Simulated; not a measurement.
# Mn2O4Y3S3, a composed functional: a self-consistent calculation at fixed positions

Program: an electronic-structure code (development build), plane waves with its own PAW datasets. The cell is a stack of two films. It was generated, and needn't be a real material.

## Input

Lengths are in Å, energies in eV and positions fractional. Keys for the starting density, mixing and convergence are left out.

```yaml
crystal:
  lattice:
    - [3.77709, -0.053983, -0.013151]
    - [1.935296, -3.182997, 0.022109]
    - [-0.058055, -0.146218, 17.110029]
  atoms:
    - { symbol: Mn, position: [0.946199, 0.203601, 0.008606] }
    - { symbol: Mn, position: [0.25727, 0.577496, 0.169656] }
    - { symbol: O, position: [0.289272, 0.528723, 0.057962] }
    - { symbol: O, position: [0.568974, 0.877242, 0.19772] }
    - { symbol: O, position: [0.925703, 0.210048, 0.128927] }
    - { symbol: O, position: [0.258374, 0.565244, 0.274153] }
    - { symbol: "Y", position: [0.816328, 0.859702, 0.358149] }
    - { symbol: "Y", position: [0.193408, 0.167688, 0.580938] }
    - { symbol: "Y", position: [0.533068, 0.458737, 0.815183] }
    - { symbol: S, position: [0.517114, 0.506802, 0.462716] }
    - { symbol: S, position: [0.830311, 0.859916, 0.693259] }
    - { symbol: S, position: [0.19138, 0.18187, 0.915031] }
kpoints:
  mp_grid: { grid: [6, 6, 1], shift: [0.0, 0.5, 0.5] }
magnetization:
  spin_polarized: false
scf:
  occupations: { method: cold, width: 0.0295 }
  lower_state_search: "off"
hamiltonian:
  pseudopotentials: { kind: paw }
  xc: { exchange: { rpbe: 0.68, pbe: 0.32 }, correlation: pbe }
basis:
  ecutwfc: 420
```

## Result

- Free energy: -24354.7378 eV per cell, -2029.5615 eV per atom (its zero depends on the PAW datasets)
- Energy extrapolated to zero smearing: -24354.7380 eV per cell
- Valence electrons: 105
- k-points at the start of the run: 18
- Spin: not polarised

Electrons near each atom are the smooth valence density's integral over a sphere (radii in Å: Mn 1.40, O 0.95, Y 1.40, S 1.32). The spheres may overlap, only waves up to 11 Å⁻¹ are summed, and the values aren't ionic charges.

| Atom | Electrons |
|---|---|
| Mn 1 | 14.88 |
| Mn 2 | 15.02 |
| O 3 | 5.51 |
| O 4 | 5.46 |
| O 5 | 5.48 |
| O 6 | 5.71 |
| Y 7 | 8.99 |
| Y 8 | 8.83 |
| Y 9 | 8.89 |
| S 10 | 5.43 |
| S 11 | 5.37 |
| S 12 | 6.03 |

Long-wave Fourier components of the smooth valence density, as its integral over the cell times exp(-iG·r), in electrons:

| h k l | d, Å | Re | Im |
|---|---|---|---|
| 0 0 1 | 17.108 | 18.2 | -17.9 |
| 0 0 2 | 8.554 | 0.20 | -13.0 |
| 0 0 3 | 5.703 | -4.40 | -0.59 |
| 0 0 4 | 4.277 | -1.77 | -0.10 |
| 0 0 5 | 3.421 | 18.8 | 6.08 |
| 1 1 0 | 3.282 | 13.8 | 5.17 |
| 1 1 1 | 3.225 | 27.3 | -8.81 |
| 1 1 -1 | 3.222 | 0.42 | -2.34 |
| 1 0 0 | 3.199 | 6.50 | -11.0 |
| 0 1 0 | 3.155 | -9.53 | -5.99 |
| 1 0 -1 | 3.153 | 15.7 | -3.02 |
| 1 0 1 | 3.136 | 0.90 | -6.42 |
| 0 1 1 | 3.112 | 5.27 | -4.98 |
| 0 1 -1 | 3.093 | -18.5 | -17.9 |

This state isn't known to be the ground state.
